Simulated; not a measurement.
# Mo4N2, a composed functional: a self-consistent calculation at fixed positions

Program: an electronic-structure code (development build), plane waves with its own PAW datasets. The cell is strained, with displaced atoms. It was generated, and needn't be a real material.

## Input

Lengths are in Å, energies in eV and positions fractional. Keys for the starting density, mixing and convergence are left out.

```yaml
crystal:
  lattice:
    - [0.031754, 4.090292, -0.003326]
    - [4.097108, 0.031754, 0.036154]
    - [2.029998, 2.064191, -3.880928]
  atoms:
    - { symbol: Mo, position: [0.293873, 0.281358, 0.455129] }
    - { symbol: Mo, position: [0.000296, 0.512462, 0.97183] }
    - { symbol: Mo, position: [0.527565, 0.000351, 0.996199] }
    - { symbol: Mo, position: [0.716365, 0.724218, 0.544744] }
    - { symbol: "N", position: [0.007635, 0.978788, 0.987762] }
    - { symbol: "N", position: [0.759924, 0.287131, 0.49677] }
kpoints:
  mp_grid: { grid: [3, 3, 3], shift: [0, 0, 0] }
magnetization:
  spin_polarized: false
scf:
  occupations: { method: fermi_dirac, width: 0.1293 }
hamiltonian:
  pseudopotentials: { kind: paw }
  xc: { exchange: pbe, correlation: pbe, exx: { coeff: 0.362 } }
basis:
  ecutwfc: 420
```

## Result

The hybrid ran on the mesh above. Its free energy and density were then corrected to a 5×5×5 mesh, by adding the change that a PBE run showed between the two meshes.

- Free energy: -20600.9074 eV per cell, -3433.4846 eV per atom (its zero depends on the PAW datasets)
- Valence electrons: 66
- k-points at the start of the run: 14
- Spin: not polarised

Electrons near each atom are the smooth valence density's integral over a sphere (radii in Å: Mo 1.40, N 1.02). The spheres may overlap, only waves up to 11 Å⁻¹ are summed, and the values aren't ionic charges.

| Atom | Electrons |
|---|---|
| Mo 1 | 13.33 |
| Mo 2 | 13.42 |
| Mo 3 | 13.50 |
| Mo 4 | 13.39 |
| N 5 | 5.37 |
| N 6 | 5.49 |

Long-wave Fourier components of the smooth valence density, as its integral over the cell times exp(-iG·r), in electrons:

| h k l | d, Å | Re | Im |
|---|---|---|---|
| 0 0 1 | 3.897 | 0.60 | 2.18 |
| 0 1 0 | 3.653 | -0.52 | -2.31 |
| 1 0 1 | 3.624 | 2.78 | -0.54 |
| 1 0 0 | 3.619 | -0.42 | 5.22 |
| 0 1 1 | 3.600 | 2.56 | 3.70 |
| 1 1 1 | 2.917 | 0.05 | 1.14 |
| 1 -1 0 | 2.872 | 0.11 | -0.70 |
| 1 1 0 | 2.348 | -16.2 | 1.41 |
| 1 -1 1 | 2.327 | -16.5 | -0.17 |
| 1 1 2 | 2.323 | -16.7 | -0.28 |
| 1 -1 -1 | 2.297 | -15.9 | 1.51 |
| 0 1 -1 | 2.212 | 7.78 | 3.54 |
| 1 0 2 | 2.195 | 5.28 | 4.87 |
| 1 0 -1 | 2.191 | 7.22 | -2.61 |

This state isn't known to be the ground state.
